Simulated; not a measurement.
# In3Sm3Pd3, PBE: a self-consistent calculation at fixed positions

Program: an electronic-structure code (development build), plane waves with its own PAW datasets. The cell is a known structure type with other elements put in, then strained and with its atoms displaced. It was generated, and needn't be a real material.

## Input

Lengths are in Å, energies in eV and positions fractional. Keys for the starting density, mixing and convergence are left out.

```yaml
crystal:
  lattice:
    - [3.770241, 6.472781, -0.053232]
    - [-3.699659, 6.43203, -0.007947]
    - [-0.023626, -0.018428, 4.011801]
  atoms:
    - { symbol: In, position: [0.215928, 0.775263, 0.51893] }
    - { symbol: In, position: [0.805006, 0.964626, 0.564372] }
    - { symbol: In, position: [0.052583, 0.232326, 0.448876] }
    - { symbol: Sm, position: [0.568324, 0.418214, 0.002659] }
    - { symbol: Sm, position: [0.440044, 0.970495, 0.942476] }
    - { symbol: Sm, position: [0.99, 0.532179, 0.003218] }
    - { symbol: Pd, position: [0.323749, 0.369446, 0.531756] }
    - { symbol: Pd, position: [0.670567, 0.687389, 0.521972] }
    - { symbol: Pd, position: [0.018816, 0.993354, 0.032527] }
kpoints:
  mp_grid: { grid: [3, 3, 5], shift: [0.0, 0.5, 0.0] }
magnetization:
  spin_polarized: false
scf:
  occupations: { method: fermi_dirac }
  lower_state_search: "off"
hamiltonian:
  pseudopotentials: { kind: paw }
  xc: pbe
basis:
  ecutwfc: 420
```

## Result

- Free energy: -62436.2777 eV per cell, -6937.3642 eV per atom (its zero depends on the PAW datasets)
- Energy extrapolated to zero smearing: -62435.1095 eV per cell
- Valence electrons: 141
- k-points at the start of the run: 23
- Spin: not polarised

Electrons near each atom are the smooth valence density's integral over a sphere (radii in Å: In 1.40, Sm 1.40, Pd 1.40). The spheres may overlap, only waves up to 11 Å⁻¹ are summed, and the values aren't ionic charges.

| Atom | Electrons |
|---|---|
| In 1 | 11.81 |
| In 2 | 11.70 |
| In 3 | 11.79 |
| Sm 4 | 13.73 |
| Sm 5 | 13.83 |
| Sm 6 | 13.87 |
| Pd 7 | 17.43 |
| Pd 8 | 17.46 |
| Pd 9 | 17.63 |

Long-wave Fourier components of the smooth valence density, as its integral over the cell times exp(-iG·r), in electrons:

| h k l | d, Å | Re | Im |
|---|---|---|---|
| 1 0 0 | 6.495 | 6.64 | -4.80 |
| 1 1 0 | 6.452 | -0.91 | -2.08 |
| 0 1 0 | 6.434 | 1.18 | 4.79 |
| 0 0 1 | 4.011 | -8.54 | 7.20 |
| 2 1 0 | 3.745 | 15.6 | -6.02 |
| 1 -1 0 | 3.735 | 25.8 | 2.41 |
| 1 2 0 | 3.710 | 23.5 | -7.05 |
| 1 0 -1 | 3.436 | 5.93 | 12.5 |
| 1 1 -1 | 3.421 | 15.0 | -0.39 |
| 0 1 1 | 3.413 | 2.53 | -3.38 |
| 0 1 -1 | 3.396 | 11.9 | -6.95 |
| 1 1 1 | 3.393 | 4.44 | -11.4 |
| 1 0 1 | 3.390 | 3.45 | -5.65 |
| 2 0 0 | 3.248 | 12.8 | -6.07 |

This state isn't known to be the ground state.
